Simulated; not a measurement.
# F2Cs2V2, a composed functional: a self-consistent calculation at fixed positions

Program: an electronic-structure code (development build), plane waves with its own PAW datasets. The cell is a known structure type with other elements put in, at an estimated volume. It was generated, and needn't be a real material.

## Input

Lengths are in Å, energies in eV and positions fractional. Keys for the starting density, mixing and convergence are left out.

```yaml
crystal:
  lattice:
    - [-5.11516746, 0.0, 0.0]
    - [0.0, 0.0, 5.93283032]
    - [0.0, 5.14835657, 2.96641516]
  atoms:
    - { symbol: F, position: [0.75, 0.1337, 0.7342] }
    - { symbol: F, position: [0.25, 0.8679, 0.2658] }
    - { symbol: Cs, position: [0.75, 0.6725, 0.655] }
    - { symbol: Cs, position: [0.25, 0.3275, 0.345] }
    - { symbol: V, position: [0.0, 0.0062, 0.0] }
    - { symbol: V, position: [0.5, 0.0062, 0.0] }
kpoints:
  mp_grid: { grid: [4, 4, 4], shift: [0.0, 0.0, 0.5] }
magnetization:
  spin_polarized: false
scf:
  occupations: { method: cold, width: 0.2096 }
  lower_state_search: "off"
hamiltonian:
  pseudopotentials: { kind: paw }
  xc: { exchange: rpw86, correlation: lyp }
basis:
  ecutwfc: 420
```

## Result

- Free energy: -18943.4604 eV per cell, -3157.2434 eV per atom (its zero depends on the PAW datasets)
- Energy extrapolated to zero smearing: -18943.4511 eV per cell
- Valence electrons: 58
- k-points at the start of the run: 18
- Spin: not polarised

Electrons near each atom are the smooth valence density's integral over a sphere (radii in Å: F 0.96, Cs 1.40, V 1.40). The spheres may overlap, only waves up to 11 Å⁻¹ are summed, and the values aren't ionic charges.

| Atom | Electrons |
|---|---|
| F 1 | 6.80 |
| F 2 | 6.80 |
| Cs 3 | 6.70 |
| Cs 4 | 6.70 |
| V 5 | 12.64 |
| V 6 | 12.64 |

Long-wave Fourier components of the smooth valence density, as its integral over the cell times exp(-iG·r), in electrons:

| h k l | d, Å | Re | Im |
|---|---|---|---|
| 0 0 1 | 5.148 | 14.2 | 0.00 |
| 0 1 0 | 5.141 | 25.0 | -0.90 |
| 0 1 1 | 5.141 | 25.0 | -0.90 |
| 1 0 1 | 3.629 | -18.1 | 0.00 |
| 1 0 -1 | 3.629 | 18.1 | 0.00 |
| 1 1 0 | 3.626 | 1.30 | -0.03 |
| 1 1 1 | 3.626 | -1.30 | 0.03 |
| 1 -1 0 | 3.626 | -1.30 | -0.03 |
| 1 -1 -1 | 3.626 | 1.30 | 0.03 |
| 0 1 2 | 2.971 | 13.7 | -0.61 |
| 0 1 -1 | 2.971 | 13.7 | -0.61 |
| 0 2 1 | 2.966 | 32.9 | -1.38 |
| 0 0 2 | 2.574 | 3.89 | 0.00 |
| 0 2 0 | 2.570 | 11.4 | -1.14 |

This state isn't known to be the ground state.
